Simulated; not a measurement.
# Pr2Al6, PBEsol: a self-consistent calculation at fixed positions

Program: an electronic-structure code (development build), plane waves with its own PAW datasets. The cell is a known structure type with other elements put in, at an estimated volume. It was generated, and needn't be a real material.

## Input

Lengths are in Å, energies in eV and positions fractional. Keys for the starting density, mixing and convergence are left out.

```yaml
crystal:
  lattice:
    - [4.34517109, 4.34517109, 0.0]
    - [0.0, 4.34517109, 4.34517109]
    - [4.34517109, 0.0, 4.34517109]
  atoms:
    - { symbol: Pr, position: [0.0, 0.0, 0.0], spin: 2.0 }
    - { symbol: Pr, position: [0.5, 0.5, 0.5], spin: -2.0 }
    - { symbol: Al, position: [0.0, 0.5, 0.0] }
    - { symbol: Al, position: [0.5, 0.0, 0.5] }
    - { symbol: Al, position: [0.0, 0.0, 0.5] }
    - { symbol: Al, position: [0.5, 0.5, 0.0] }
    - { symbol: Al, position: [0.0, 0.5, 0.5] }
    - { symbol: Al, position: [0.5, 0.0, 0.0] }
  symmetry: { detect: false, time_reversal: true }
kpoints:
  mp_grid: { grid: [4, 4, 4], shift: [0.0, 0.0, 0.0] }
magnetization:
  spin_polarized: true
scf:
  occupations: { method: gaussian, width: 0.0213 }
  lower_state_search: "off"
hamiltonian:
  pseudopotentials: { kind: paw }
  xc: pbesol
basis:
  ecutwfc: 420
```

## Result

- Free energy: -16833.0744 eV per cell, -2104.1343 eV per atom (its zero depends on the PAW datasets)
- Energy extrapolated to zero smearing: -16833.0692 eV per cell
- Valence electrons: 44
- k-points at the start of the run: 36
- Spin: collinear
- Total spin moment of the cell: about 0.0 μB

Electrons near each atom are the smooth valence density's integral over a sphere (radii in Å: Pr 1.40, Al 1.40). The spheres may overlap, only waves up to 11 Å⁻¹ are summed, and the values aren't ionic charges. The spin moments are the program's own, from other spheres that don't overlap.

| Atom | Electrons | Spin moment, μB |
|---|---|---|
| Pr 1 | 10.62 | 2.01 |
| Pr 2 | 10.62 | -2.01 |
| Al 3 | 1.99 | 0.00 |
| Al 4 | 1.99 | 0.00 |
| Al 5 | 1.99 | 0.00 |
| Al 6 | 1.99 | 0.00 |
| Al 7 | 1.99 | 0.00 |
| Al 8 | 1.99 | 0.00 |

Long-wave Fourier components of the smooth valence density, as its integral over the cell times exp(-iG·r), in electrons:

| h k l | d, Å | Re | Im |
|---|---|---|---|
| 0 1 1 | 4.345 | 14.2 | 0.00 |
| 1 0 1 | 4.345 | 14.2 | 0.00 |
| 1 1 0 | 4.345 | 14.2 | 0.00 |
| 0 1 -1 | 3.072 | 10.4 | 0.00 |
| 1 0 -1 | 3.072 | 10.4 | 0.00 |
| 1 1 2 | 3.072 | 10.4 | 0.00 |
| 1 2 1 | 3.072 | 10.4 | 0.00 |
| 1 -1 0 | 3.072 | 10.4 | 0.00 |
| 2 1 1 | 3.072 | 10.4 | 0.00 |
| 0 0 2 | 2.509 | 8.85 | 0.00 |
| 0 2 0 | 2.509 | 8.85 | 0.00 |
| 2 0 0 | 2.509 | 8.85 | 0.00 |
| 2 2 2 | 2.509 | 8.85 | 0.00 |
| 0 2 2 | 2.173 | 5.59 | 0.00 |

This state isn't known to be the ground state. An open f shell has many self-consistent states, and a run often ends in a higher one.
